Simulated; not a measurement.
# Li6Sm2Bi3, a composed functional: a self-consistent calculation at fixed positions

Program: an electronic-structure code (development build), plane waves with its own PAW datasets. The cell is a crystal's, with a point defect. It was generated, and needn't be a real material.

## Input

Lengths are in Å, energies in eV and positions fractional. Keys for the starting density, mixing and convergence are left out.

```yaml
crystal:
  lattice:
    - [6.926741, 4.063613, -0.013964]
    - [-2.303505, 4.054245, -0.025422]
    - [0.00909, -0.041331, 7.699612]
  atoms:
    - { symbol: Li, position: [0.16526, 0.534512, 0.647307] }
    - { symbol: Li, position: [0.713925, 0.931708, 0.65007] }
    - { symbol: Li, position: [0.405849, 0.96376, 0.330392] }
    - { symbol: Li, position: [0.885453, 0.451582, 0.345611] }
    - { symbol: Li, position: [0.992761, 0.998955, 0.45572] }
    - { symbol: Li, position: [0.542202, 0.525082, 0.479156] }
    - { symbol: Sm, position: [0.012181, 0.006947, 0.028276] }
    - { symbol: Sm, position: [0.487149, 0.455741, 0.039795] }
    - { symbol: Bi, position: [0.188772, 0.530576, 0.242918] }
    - { symbol: Bi, position: [0.381684, 0.901206, 0.759371] }
    - { symbol: Bi, position: [0.831, 0.431035, 0.775585] }
kpoints:
  mp_grid: { grid: [3, 4, 3], shift: [0.0, 0.5, 0.0] }
magnetization:
  spin_polarized: false
scf:
  occupations: { method: fermi_dirac }
  lower_state_search: standard
hamiltonian:
  pseudopotentials: { kind: paw }
  xc: { exchange: r2scan, correlation: pbesol }
basis:
  ecutwfc: 500
```

## Result

- Free energy: -55044.3632 eV per cell, -5004.0330 eV per atom (its zero depends on the PAW datasets)
- Energy extrapolated to zero smearing: -55044.2121 eV per cell
- Valence electrons: 95
- k-points at the start of the run: 18
- Spin: not polarised

Electrons near each atom are the smooth valence density's integral over a sphere (radii in Å: Li 1.40, Sm 1.40, Bi 1.40). The spheres may overlap, only waves up to 11 Å⁻¹ are summed, and the values aren't ionic charges.

| Atom | Electrons |
|---|---|
| Li 1 | 2.62 |
| Li 2 | 2.74 |
| Li 3 | 2.53 |
| Li 4 | 2.63 |
| Li 5 | 2.44 |
| Li 6 | 2.45 |
| Sm 7 | 13.65 |
| Sm 8 | 13.69 |
| Bi 9 | 13.14 |
| Bi 10 | 13.01 |
| Bi 11 | 13.02 |

Long-wave Fourier components of the smooth valence density, as its integral over the cell times exp(-iG·r), in electrons:

| h k l | d, Å | Re | Im |
|---|---|---|---|
| 1 0 0 | 8.030 | 2.33 | -10.8 |
| 0 0 1 | 7.699 | 20.1 | 6.15 |
| 1 0 -1 | 5.567 | 14.4 | 3.97 |
| 1 0 1 | 5.548 | -13.7 | -8.86 |
| 0 1 0 | 4.662 | -11.8 | 1.92 |
| 1 1 0 | 4.056 | 15.7 | -8.14 |
| 2 0 0 | 4.015 | 11.4 | 12.4 |
| 1 -1 0 | 4.008 | -3.53 | 0.90 |
| 0 1 -1 | 4.007 | 1.03 | -14.0 |
| 0 1 1 | 3.969 | -2.32 | 4.68 |
| 0 0 2 | 3.850 | -9.88 | -3.87 |
| 1 1 -1 | 3.605 | -5.70 | 6.05 |
| 1 1 1 | 3.573 | 40.3 | -4.25 |
| 1 -1 1 | 3.566 | 26.1 | -18.3 |

This state isn't known to be the ground state.
